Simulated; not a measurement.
# Rb3Cl6Rh, r2SCAN: a self-consistent calculation at fixed positions

Program: an electronic-structure code (development build), plane waves with its own PAW datasets. The cell is a known structure type with other elements put in, at an estimated volume. It was generated, and needn't be a real material.

## Input

Lengths are in Å, energies in eV and positions fractional. Keys for the starting density, mixing and convergence are left out.

```yaml
crystal:
  lattice:
    - [0.0, 5.323462, 5.323462]
    - [5.323462, 0.0, 5.323462]
    - [5.323462, 5.323462, 0.0]
  atoms:
    - { symbol: Rb, position: [0.25, 0.25, 0.25] }
    - { symbol: Rb, position: [0.75, 0.75, 0.75] }
    - { symbol: Rb, position: [0.5, 0.5, 0.5] }
    - { symbol: Cl, position: [0.2299, 0.7701, 0.7701] }
    - { symbol: Cl, position: [0.7701, 0.2299, 0.7701] }
    - { symbol: Cl, position: [0.7701, 0.2299, 0.2299] }
    - { symbol: Cl, position: [0.2299, 0.7701, 0.2299] }
    - { symbol: Cl, position: [0.7701, 0.7701, 0.2299] }
    - { symbol: Cl, position: [0.2299, 0.2299, 0.7701] }
    - { symbol: Rh, position: [0.0, 0.0, 0.0] }
kpoints:
  mp_grid: { grid: [3, 3, 3], shift: [0.0, 0.0, 0.0] }
magnetization:
  spin_polarized: false
scf:
  occupations: { method: fermi_dirac }
  lower_state_search: "off"
hamiltonian:
  pseudopotentials: { kind: paw }
  xc: r2scan
basis:
  ecutwfc: 500
```

## Result

- Free energy: -22766.7541 eV per cell, -2276.6754 eV per atom (its zero depends on the PAW datasets)
- Energy extrapolated to zero smearing: -22766.7540 eV per cell
- Valence electrons: 86
- k-points at the start of the run: 4
- Spin: not polarised

Electrons near each atom are the smooth valence density's integral over a sphere (radii in Å: Rb 1.40, Cl 1.28, Rh 1.40). The spheres may overlap, only waves up to 11 Å⁻¹ are summed, and the values aren't ionic charges.

| Atom | Electrons |
|---|---|
| Rb 1 | 7.42 |
| Rb 2 | 7.42 |
| Rb 3 | 7.56 |
| Cl 4 | 6.22 |
| Cl 5 | 6.22 |
| Cl 6 | 6.22 |
| Cl 7 | 6.22 |
| Cl 8 | 6.22 |
| Cl 9 | 6.22 |
| Rh 10 | 15.98 |

Long-wave Fourier components of the smooth valence density, as its integral over the cell times exp(-iG·r), in electrons:

| h k l | d, Å | Re | Im |
|---|---|---|---|
| 0 0 1 | 6.147 | 12.3 | 0.00 |
| 0 1 0 | 6.147 | 12.3 | 0.00 |
| 1 0 0 | 6.147 | 12.3 | 0.00 |
| 1 1 1 | 6.147 | 12.3 | 0.00 |
| 0 1 1 | 5.324 | 19.4 | 0.00 |
| 1 0 1 | 5.324 | 19.4 | 0.00 |
| 1 1 0 | 5.324 | 19.4 | 0.00 |
| 0 1 -1 | 3.764 | 19.5 | 0.00 |
| 1 0 -1 | 3.764 | 19.5 | 0.00 |
| 1 1 2 | 3.764 | 19.5 | 0.00 |
| 1 2 1 | 3.764 | 19.5 | 0.00 |
| 1 -1 0 | 3.764 | 19.5 | 0.00 |
| 2 1 1 | 3.764 | 19.5 | 0.00 |
| 1 1 -1 | 3.210 | 5.66 | 0.00 |

This state isn't known to be the ground state.
